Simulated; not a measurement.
# V2Co2O8, PBE +U: a self-consistent calculation at fixed positions

Program: an electronic-structure code (development build), plane waves with its own PAW datasets. The cell is a known structure type with other elements put in, at an estimated volume. It was generated, and needn't be a real material.

## Input

Lengths are in Å, energies in eV and positions fractional. Keys for the starting density, mixing and convergence are left out.

```yaml
crystal:
  lattice:
    - [2.77210714, 4.07433455, 0.0]
    - [2.77210714, -4.07433455, 0.0]
    - [0.0, 0.0, -6.02038498]
  atoms:
    - { symbol: V, position: [0.0, 0.0, 0.0], spin: 2.0 }
    - { symbol: V, position: [0.0, 0.0, 0.5], spin: 2.0 }
    - { symbol: Co, position: [0.3599, 0.6401, 0.75], spin: 3.0 }
    - { symbol: Co, position: [0.6401, 0.3599, 0.25], spin: 3.0 }
    - { symbol: O, position: [0.2413, 0.7587, 0.9676] }
    - { symbol: O, position: [0.7587, 0.2413, 0.4676] }
    - { symbol: O, position: [0.7587, 0.2413, 0.0324] }
    - { symbol: O, position: [0.2413, 0.7587, 0.5324] }
    - { symbol: O, position: [0.2154, 0.2552, 0.75] }
    - { symbol: O, position: [0.7846, 0.7448, 0.25] }
    - { symbol: O, position: [0.2552, 0.2154, 0.25] }
    - { symbol: O, position: [0.7448, 0.7846, 0.75] }
kpoints:
  mp_grid: { grid: [4, 4, 3], shift: [0.0, 0.0, 0.5] }
magnetization:
  spin_polarized: true
scf:
  occupations: { method: fermi_dirac }
hamiltonian:
  pseudopotentials: { kind: paw }
  xc: pbe
  hubbard:
    projectors: all-electron-ortho-atomic
    sites:
      - { species: Co, l: d, u_eff: 2.35 }
      - { species: V, l: d, u_eff: 4.64 }
basis:
  ecutwfc: 420
```

## Result

- Free energy: -20601.2323 eV per cell, -1716.7694 eV per atom (its zero depends on the PAW datasets)
- Energy extrapolated to zero smearing: -20601.1840 eV per cell
- Valence electrons: 108
- k-points at the start of the run: 14
- Spin: collinear
- Total spin moment of the cell: about 4.0 μB

Electrons near each atom are the smooth valence density's integral over a sphere (radii in Å: V 1.40, Co 1.39, O 0.95). The spheres may overlap, only waves up to 11 Å⁻¹ are summed, and the values aren't ionic charges. The spin moments are the program's own, from other spheres that don't overlap.

| Atom | Electrons | Spin moment, μB |
|---|---|---|
| V 1 | 12.78 | 1.37 |
| V 2 | 12.78 | 1.37 |
| Co 3 | 19.14 | 0.71 |
| Co 4 | 19.14 | 0.71 |
| O 5 | 5.70 | -0.16 |
| O 6 | 5.70 | -0.16 |
| O 7 | 5.70 | -0.16 |
| O 8 | 5.70 | -0.16 |
| O 9 | 5.73 | -0.10 |
| O 10 | 5.73 | -0.10 |
| O 11 | 5.73 | -0.10 |
| O 12 | 5.73 | -0.10 |

Long-wave Fourier components of the smooth valence density, as its integral over the cell times exp(-iG·r), in electrons:

| h k l | d, Å | Re | Im |
|---|---|---|---|
| 0 1 0 | 4.584 | 5.16 | 0.00 |
| 1 0 0 | 4.584 | 5.16 | 0.00 |
| 1 -1 0 | 4.074 | 13.5 | 0.00 |
| 0 1 1 | 3.647 | -24.4 | 0.00 |
| 0 1 -1 | 3.647 | 24.4 | 0.00 |
| 1 0 1 | 3.647 | 24.4 | 0.00 |
| 1 0 -1 | 3.647 | -24.4 | 0.00 |
| 1 -1 1 | 3.374 | -29.7 | 0.00 |
| 1 -1 -1 | 3.374 | 29.7 | 0.00 |
| 0 0 2 | 3.010 | -10.0 | 0.00 |
| 1 1 0 | 2.772 | 39.2 | 0.00 |
| 0 1 2 | 2.516 | 28.0 | 0.00 |
| 0 1 -2 | 2.516 | 28.0 | 0.00 |
| 1 0 2 | 2.516 | 28.0 | 0.00 |

This state isn't known to be the ground state.
